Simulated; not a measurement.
# Hg4Cr4Eu4, r2SCAN: a self-consistent calculation at fixed positions

Program: an electronic-structure code (development build), plane waves with its own PAW datasets. The cell is a known structure type with other elements put in, at an estimated volume. It was generated, and needn't be a real material.

## Input

Lengths are in Å, energies in eV and positions fractional. Keys for the starting density, mixing and convergence are left out.

```yaml
crystal:
  lattice:
    - [7.4771, 0.0, 0.0]
    - [0.0, 4.408672, 0.0]
    - [0.0, 0.0, 8.657959]
  atoms:
    - { symbol: Hg, position: [0.14035, 0.25, 0.06277] }
    - { symbol: Hg, position: [0.35965, 0.75, 0.56277] }
    - { symbol: Hg, position: [0.64035, 0.25, 0.43723] }
    - { symbol: Hg, position: [0.85965, 0.75, 0.93723] }
    - { symbol: Cr, position: [0.2651, 0.25, 0.37271] }
    - { symbol: Cr, position: [0.2349, 0.75, 0.87271] }
    - { symbol: Cr, position: [0.7651, 0.25, 0.12729] }
    - { symbol: Cr, position: [0.7349, 0.75, 0.62729] }
    - { symbol: Eu, position: [0.033, 0.25, 0.68027] }
    - { symbol: Eu, position: [0.467, 0.75, 0.18027] }
    - { symbol: Eu, position: [0.533, 0.25, 0.81973] }
    - { symbol: Eu, position: [0.967, 0.75, 0.31973] }
kpoints:
  mp_grid: { grid: [3, 4, 2], shift: [0.5, 0.0, 0.5] }
magnetization:
  spin_polarized: false
scf:
  occupations: { method: fermi_dirac }
  lower_state_search: standard
hamiltonian:
  pseudopotentials: { kind: paw }
  xc: r2scan
basis:
  ecutwfc: 500
```

## Result

- Free energy: -103924.4727 eV per cell, -8660.3727 eV per atom (its zero depends on the PAW datasets)
- Energy extrapolated to zero smearing: -103923.9284 eV per cell
- Valence electrons: 204
- k-points at the start of the run: 12 (the crystal's symmetry wasn't imposed)
- Spin: not polarised

Electrons near each atom are the smooth valence density's integral over a sphere (radii in Å: Hg 1.40, Cr 1.40, Eu 1.40). The spheres may overlap, only waves up to 11 Å⁻¹ are summed, and the values aren't ionic charges.

| Atom | Electrons |
|---|---|
| Hg 1 | 18.70 |
| Hg 2 | 18.70 |
| Hg 3 | 18.70 |
| Hg 4 | 18.70 |
| Cr 5 | 13.05 |
| Cr 6 | 13.05 |
| Cr 7 | 13.05 |
| Cr 8 | 13.05 |
| Eu 9 | 14.69 |
| Eu 10 | 14.69 |
| Eu 11 | 14.69 |
| Eu 12 | 14.69 |

Long-wave Fourier components of the smooth valence density, as its integral over the cell times exp(-iG·r), in electrons:

| h k l | d, Å | Re | Im |
|---|---|---|---|
| 1 0 1 | 5.659 | 20.6 | 0.00 |
| 1 0 -1 | 5.659 | 20.6 | 0.00 |
| 0 0 2 | 4.329 | 11.2 | 0.00 |
| 0 1 1 | 3.929 | -11.9 | 0.00 |
| 0 1 -1 | 3.929 | 11.9 | 0.00 |
| 1 0 2 | 3.746 | 3.19 | 0.00 |
| 1 0 -2 | 3.746 | -3.19 | 0.00 |
| 2 0 0 | 3.739 | -11.4 | 0.00 |
| 1 1 1 | 3.478 | -7.81 | 0.00 |
| 1 1 -1 | 3.478 | -7.81 | 0.00 |
| 1 -1 1 | 3.478 | 7.79 | 0.00 |
| 1 -1 -1 | 3.478 | 7.79 | 0.00 |
| 2 0 1 | 3.432 | 0.17 | 0.00 |
| 2 0 -1 | 3.432 | -0.17 | 0.00 |

This state isn't known to be the ground state.
